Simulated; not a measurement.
# Tb4Ti4B4, r2SCAN: a self-consistent calculation at fixed positions

Program: an electronic-structure code (development build), plane waves with its own PAW datasets. The cell is a known structure type with other elements put in, at an estimated volume. It was generated, and needn't be a real material.

## Input

Lengths are in Å, energies in eV and positions fractional. Keys for the starting density, mixing and convergence are left out.

```yaml
crystal:
  lattice:
    - [6.587535, 0.0, 0.0]
    - [0.0, 3.849638, 0.0]
    - [0.0, 0.0, 7.512729]
  atoms:
    - { symbol: Tb, position: [0.0194, 0.25, 0.6809] }
    - { symbol: Tb, position: [0.4806, 0.75, 0.1809] }
    - { symbol: Tb, position: [0.5194, 0.25, 0.8191] }
    - { symbol: Tb, position: [0.9806, 0.75, 0.3191] }
    - { symbol: Ti, position: [0.1421, 0.25, 0.0589] }
    - { symbol: Ti, position: [0.3579, 0.75, 0.5589] }
    - { symbol: Ti, position: [0.6421, 0.25, 0.4411] }
    - { symbol: Ti, position: [0.8579, 0.75, 0.9411] }
    - { symbol: B, position: [0.2775, 0.25, 0.3826] }
    - { symbol: B, position: [0.2225, 0.75, 0.8826] }
    - { symbol: B, position: [0.7775, 0.25, 0.1174] }
    - { symbol: B, position: [0.7225, 0.75, 0.6174] }
kpoints:
  mp_grid: { grid: [3, 5, 3], shift: [0.0, 0.0, 0.0] }
magnetization:
  spin_polarized: false
scf:
  occupations: { method: fermi_dirac }
  lower_state_search: standard
hamiltonian:
  pseudopotentials: { kind: paw }
  xc: r2scan
basis:
  ecutwfc: 500
```

## Result

- Free energy: -50449.7118 eV per cell, -4204.1427 eV per atom (its zero depends on the PAW datasets)
- Energy extrapolated to zero smearing: -50449.4143 eV per cell
- Valence electrons: 136
- k-points at the start of the run: 12
- Spin: not polarised

Electrons near each atom are the smooth valence density's integral over a sphere (radii in Å: Tb 1.40, Ti 1.40, B 1.15). The spheres may overlap, only waves up to 11 Å⁻¹ are summed, and the values aren't ionic charges.

| Atom | Electrons |
|---|---|
| Tb 1 | 17.02 |
| Tb 2 | 17.02 |
| Tb 3 | 17.02 |
| Tb 4 | 17.02 |
| Ti 5 | 11.05 |
| Ti 6 | 11.05 |
| Ti 7 | 11.05 |
| Ti 8 | 11.05 |
| B 9 | 2.72 |
| B 10 | 2.72 |
| B 11 | 2.72 |
| B 12 | 2.72 |

Long-wave Fourier components of the smooth valence density, as its integral over the cell times exp(-iG·r), in electrons:

| h k l | d, Å | Re | Im |
|---|---|---|---|
| 1 0 1 | 4.953 | -1.62 | 0.00 |
| 1 0 -1 | 4.953 | -1.62 | 0.00 |
| 0 0 2 | 3.756 | -8.82 | 0.00 |
| 0 1 1 | 3.426 | 30.0 | 0.00 |
| 0 1 -1 | 3.426 | -30.0 | 0.00 |
| 2 0 0 | 3.294 | 35.4 | 0.00 |
| 1 0 2 | 3.263 | -14.2 | 0.00 |
| 1 0 -2 | 3.263 | 14.2 | 0.00 |
| 1 1 1 | 3.039 | -14.6 | 0.00 |
| 1 1 -1 | 3.039 | -14.6 | 0.00 |
| 1 -1 1 | 3.039 | 14.6 | 0.00 |
| 1 -1 -1 | 3.039 | 14.6 | 0.00 |
| 2 0 1 | 3.017 | 1.34 | 0.00 |
| 2 0 -1 | 3.017 | -1.34 | 0.00 |

This state isn't known to be the ground state.
